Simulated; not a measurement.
# ErDy, r2SCAN: a self-consistent calculation at fixed positions

Program: an electronic-structure code (development build), plane waves with its own PAW datasets. The cell is a known structure type with other elements put in, at an estimated volume. It was generated, and needn't be a real material.

## Input

Lengths are in Å, energies in eV and positions fractional. Keys for the starting density, mixing and convergence are left out.

```yaml
crystal:
  lattice:
    - [0.0, 2.968606, 2.968606]
    - [2.968606, 0.0, 2.968606]
    - [2.968606, 2.968606, 0.0]
  atoms:
    - { symbol: Er, position: [0.0, 0.0, 0.0] }
    - { symbol: Dy, position: [0.5, 0.5, 0.5] }
kpoints:
  mp_grid: { grid: [5, 5, 5], shift: [0.0, 0.0, 0.0] }
magnetization:
  spin_polarized: false
scf:
  occupations: { method: fermi_dirac }
  lower_state_search: "off"
hamiltonian:
  pseudopotentials: { kind: paw }
  xc: r2scan
basis:
  ecutwfc: 500
```

## Result

- Free energy: -22708.3389 eV per cell, -11354.1695 eV per atom (its zero depends on the PAW datasets)
- Energy extrapolated to zero smearing: -22707.9797 eV per cell
- Valence electrons: 42
- k-points at the start of the run: 10
- Spin: not polarised

Electrons near each atom are the smooth valence density's integral over a sphere (radii in Å: Er 1.40, Dy 1.40). The spheres may overlap, only waves up to 11 Å⁻¹ are summed, and the values aren't ionic charges.

| Atom | Electrons |
|---|---|
| Er 1 | 20.24 |
| Dy 2 | 18.13 |

Long-wave Fourier components of the smooth valence density, as its integral over the cell times exp(-iG·r), in electrons:

| h k l | d, Å | Re | Im |
|---|---|---|---|
| 0 0 1 | 3.428 | 1.94 | 0.00 |
| 0 1 0 | 3.428 | 1.94 | 0.00 |
| 1 0 0 | 3.428 | 1.94 | 0.00 |
| 1 1 1 | 3.428 | 1.94 | 0.00 |
| 0 1 1 | 2.969 | 26.8 | 0.00 |
| 1 0 1 | 2.969 | 26.8 | 0.00 |
| 1 1 0 | 2.969 | 26.8 | 0.00 |
| 0 1 -1 | 2.099 | 20.2 | 0.00 |
| 1 0 -1 | 2.099 | 20.2 | 0.00 |
| 1 1 2 | 2.099 | 20.2 | 0.00 |
| 1 2 1 | 2.099 | 20.2 | 0.00 |
| 1 -1 0 | 2.099 | 20.2 | 0.00 |
| 2 1 1 | 2.099 | 20.2 | 0.00 |
| 0 1 2 | 1.790 | 1.47 | 0.00 |

A later search on this cell and these settings reached a state 238 meV per atom lower, so the state above isn't the ground state.
